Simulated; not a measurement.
# Mn4Ge2O8, a composed functional: a self-consistent calculation at fixed positions

Program: an electronic-structure code (development build), plane waves with its own PAW datasets. The cell matches entry 9000262 of the Crystallography Open Database, at 0.977 times its volume per atom.

## Input

Lengths are in Å, energies in eV and positions fractional. Keys for the starting density, mixing and convergence are left out.

```yaml
crystal:
  lattice:
    - [5.22076, 0.0, 0.0]
    - [0.0, 9.201316, 0.0]
    - [0.0, 0.0, 2.930848]
  atoms:
    - { symbol: Mn, position: [0.0622, 0.3222, 0.5] }
    - { symbol: Mn, position: [0.9378, 0.6778, 0.5] }
    - { symbol: Mn, position: [0.5622, 0.1778, 0.5] }
    - { symbol: Mn, position: [0.4378, 0.8222, 0.5] }
    - { symbol: Ge, position: [0.0, 0.0, 0.0] }
    - { symbol: Ge, position: [0.5, 0.5, 0.0] }
    - { symbol: O, position: [0.2295, 0.0433, 0.5] }
    - { symbol: O, position: [0.7705, 0.9567, 0.5] }
    - { symbol: O, position: [0.7295, 0.4567, 0.5] }
    - { symbol: O, position: [0.2705, 0.5433, 0.5] }
    - { symbol: O, position: [0.3722, 0.3141, 0.0] }
    - { symbol: O, position: [0.6278, 0.6859, 0.0] }
    - { symbol: O, position: [0.8722, 0.1859, 0.0] }
    - { symbol: O, position: [0.1278, 0.8141, 0.0] }
kpoints:
  mp_grid: { grid: [4, 2, 6], shift: [0.5, 0.0, 0.0] }
magnetization:
  spin_polarized: false
scf:
  occupations: { method: gaussian, width: 0.1177 }
  lower_state_search: "off"
hamiltonian:
  pseudopotentials: { kind: paw }
  xc: { exchange: { rpw86: 0.76, b88: 0.24 }, correlation: pbesol }
basis:
  ecutwfc: 420
```

## Result

- Free energy: -28925.7535 eV per cell, -2066.1252 eV per atom (its zero depends on the PAW datasets)
- Energy extrapolated to zero smearing: -28925.6710 eV per cell
- Valence electrons: 136
- k-points at the start of the run: 16
- Spin: not polarised

Electrons near each atom are the smooth valence density's integral over a sphere (radii in Å: Mn 1.40, Ge 1.40, O 0.95). The spheres may overlap, only waves up to 11 Å⁻¹ are summed, and the values aren't ionic charges.

| Atom | Electrons |
|---|---|
| Mn 1 | 14.39 |
| Mn 2 | 14.39 |
| Mn 3 | 14.39 |
| Mn 4 | 14.39 |
| Ge 5 | 14.50 |
| Ge 6 | 14.50 |
| O 7 | 5.74 |
| O 8 | 5.74 |
| O 9 | 5.74 |
| O 10 | 5.74 |
| O 11 | 5.73 |
| O 12 | 5.73 |
| O 13 | 5.73 |
| O 14 | 5.73 |

Long-wave Fourier components of the smooth valence density, as the integral over the cell of the density times exp(-iG·r), in electrons:

| h k l | d, Å | Re | Im |
|---|---|---|---|
| 0 2 0 | 4.601 | -4.46 | 0.00 |
| 1 1 0 | 4.541 | 10.9 | 0.00 |
| 1 -1 0 | 4.541 | 10.9 | 0.00 |
| 1 2 0 | 3.452 | 13.5 | 0.00 |
| 1 -2 0 | 3.452 | -13.5 | 0.00 |
| 0 0 1 | 2.931 | -22.2 | 0.00 |
| 1 3 0 | 2.644 | 43.2 | 0.00 |
| 1 -3 0 | 2.644 | 43.2 | 0.00 |
| 2 0 0 | 2.610 | 28.5 | 0.00 |
| 2 1 0 | 2.511 | -10.2 | 0.00 |
| 2 -1 0 | 2.511 | 10.2 | 0.00 |
| 0 2 1 | 2.472 | 15.6 | 0.00 |
| 0 2 -1 | 2.472 | 15.6 | 0.00 |
| 1 1 1 | 2.462 | 33.9 | 0.00 |

This state isn't known to be the ground state. Spin polarisation was switched off, and a magnetic state may lie much lower.
